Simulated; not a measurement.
# Ca2Mo2F8, PBE: a self-consistent calculation at fixed positions

Program: an electronic-structure code (development build), plane waves with its own PAW datasets. The cell is a known structure type with other elements put in, then strained and with its atoms displaced. It was generated, and needn't be a real material.

## Input

Lengths are in Å, energies in eV and positions fractional. Keys for the starting density, mixing and convergence are left out.

```yaml
crystal:
  lattice:
    - [-0.033448, 5.557409, 0.029053]
    - [5.487504, -0.033448, 0.091229]
    - [2.627231, 2.730199, -6.014261]
  atoms:
    - { symbol: Ca, position: [0.900853, 0.616799, 0.765689] }
    - { symbol: Ca, position: [0.109751, 0.370419, 0.271501] }
    - { symbol: Mo, position: [0.373297, 0.114815, 0.77379] }
    - { symbol: Mo, position: [0.649145, 0.892792, 0.242875] }
    - { symbol: F, position: [0.742246, 0.396065, 0.598552] }
    - { symbol: F, position: [0.883413, 0.694724, 0.052499] }
    - { symbol: F, position: [0.223393, 0.052449, 0.564409] }
    - { symbol: F, position: [0.545943, 0.17181, 0.099922] }
    - { symbol: F, position: [0.317706, 0.633829, 0.414668] }
    - { symbol: F, position: [0.153565, 0.30153, 0.904589] }
    - { symbol: F, position: [0.78035, 0.963253, 0.439375] }
    - { symbol: F, position: [0.375425, 0.74885, 0.94298] }
kpoints:
  mp_grid: { grid: [4, 4, 3], shift: [0.0, 0.5, 0.0] }
magnetization:
  spin_polarized: false
scf:
  occupations: { method: fermi_dirac }
  lower_state_search: "off"
hamiltonian:
  pseudopotentials: { kind: paw }
  xc: pbe
basis:
  ecutwfc: 420
```

## Result

- Free energy: -20014.7518 eV per cell, -1667.8960 eV per atom (its zero depends on the PAW datasets)
- Energy extrapolated to zero smearing: -20014.6238 eV per cell
- Valence electrons: 104
- k-points at the start of the run: 24
- Spin: not polarised

Electrons near each atom are the smooth valence density's integral over a sphere (radii in Å: Ca 1.40, Mo 1.40, F 0.96). The spheres may overlap, only waves up to 11 Å⁻¹ are summed, and the values aren't ionic charges.

| Atom | Electrons |
|---|---|
| Ca 1 | 8.38 |
| Ca 2 | 8.31 |
| Mo 3 | 13.08 |
| Mo 4 | 13.38 |
| F 5 | 6.70 |
| F 6 | 6.73 |
| F 7 | 6.71 |
| F 8 | 6.84 |
| F 9 | 6.73 |
| F 10 | 6.82 |
| F 11 | 6.74 |
| F 12 | 6.75 |

Long-wave Fourier components of the smooth valence density, as its integral over the cell times exp(-iG·r), in electrons:

| h k l | d, Å | Re | Im |
|---|---|---|---|
| 0 0 1 | 6.072 | 1.87 | 0.60 |
| 1 0 0 | 5.074 | -5.01 | -2.56 |
| 0 1 0 | 5.062 | 7.73 | 0.24 |
| 1 0 1 | 5.032 | 9.64 | -0.06 |
| 0 1 1 | 4.938 | 6.26 | -1.43 |
| 1 -1 0 | 3.928 | -5.17 | 0.13 |
| 1 1 1 | 3.880 | 1.29 | 3.86 |
| 1 -1 1 | 3.322 | 27.6 | -3.87 |
| 1 1 0 | 3.316 | -28.1 | 1.64 |
| 0 1 -1 | 3.310 | -10.8 | 5.37 |
| 1 0 -1 | 3.289 | -12.3 | -5.26 |
| 1 -1 -1 | 3.274 | -31.8 | -3.77 |
| 1 0 2 | 3.255 | 16.9 | -0.51 |
| 1 1 2 | 3.224 | 24.7 | -2.55 |

This state isn't known to be the ground state.
